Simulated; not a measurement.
# Ba4OSb2, r2SCAN: a self-consistent calculation at fixed positions

Program: an electronic-structure code (development build), plane waves with its own PAW datasets. The cell matches entry 8104197 of the Crystallography Open Database, at 0.978 times its volume per atom.

## Input

Lengths are in Å, energies in eV and positions fractional. Keys for the starting density, mixing and convergence are left out.

```yaml
crystal:
  lattice:
    - [0.0, 5.077723, 0.0]
    - [5.077723, 0.0, 0.0]
    - [2.538861, 2.538861, -8.905865]
  atoms:
    - { symbol: Ba, position: [0.32751, 0.32751, 0.34498] }
    - { symbol: Ba, position: [0.67249, 0.67249, 0.65502] }
    - { symbol: O, position: [0.5, 0.5, 0.0] }
    - { symbol: Sb, position: [0.1368, 0.1368, 0.7264] }
    - { symbol: Sb, position: [0.8632, 0.8632, 0.2736] }
    - { symbol: Ba, position: [0.5, 0.0, 0.0] }
    - { symbol: Ba, position: [0.0, 0.5, 0.0] }
kpoints:
  mp_grid: { grid: [4, 4, 2], shift: [0.5, 0.5, 0.5] }
magnetization:
  spin_polarized: false
scf:
  occupations: { method: fermi_dirac }
  lower_state_search: "off"
hamiltonian:
  pseudopotentials: { kind: paw }
  xc: r2scan
basis:
  ecutwfc: 500
```

## Result

- Free energy: -37434.2040 eV per cell, -5347.7434 eV per atom (its zero depends on the PAW datasets)
- Energy extrapolated to zero smearing: -37434.2038 eV per cell
- Valence electrons: 76
- k-points at the start of the run: 10
- Spin: not polarised

Electrons near each atom are the smooth valence density's integral over a sphere (radii in Å: Ba 1.40, O 0.95, Sb 1.40). The spheres may overlap, only waves up to 11 Å⁻¹ are summed, and the values aren't ionic charges.

| Atom | Electrons |
|---|---|
| Ba 1 | 7.35 |
| Ba 2 | 7.35 |
| O 3 | 5.69 |
| Sb 4 | 13.26 |
| Sb 5 | 13.26 |
| Ba 6 | 7.47 |
| Ba 7 | 7.47 |

Long-wave Fourier components of the smooth valence density, as its integral over the cell times exp(-iG·r), in electrons:

| h k l | d, Å | Re | Im |
|---|---|---|---|
| 0 0 1 | 8.906 | 9.34 | 0.00 |
| 0 1 0 | 4.883 | 4.51 | 0.00 |
| 0 1 1 | 4.883 | 4.52 | 0.00 |
| 1 0 0 | 4.883 | 4.51 | 0.00 |
| 1 0 1 | 4.883 | 4.52 | 0.00 |
| 0 0 2 | 4.453 | -9.53 | 0.00 |
| 0 1 2 | 3.859 | -13.7 | 0.00 |
| 0 1 -1 | 3.859 | -13.7 | 0.00 |
| 1 0 2 | 3.859 | -13.7 | 0.00 |
| 1 0 -1 | 3.859 | -13.7 | 0.00 |
| 1 1 1 | 3.591 | 25.6 | 0.00 |
| 1 -1 0 | 3.591 | 25.6 | 0.00 |
| 1 1 0 | 3.330 | -10.7 | 0.00 |
| 1 1 2 | 3.330 | -10.7 | 0.00 |

This state isn't known to be the ground state.
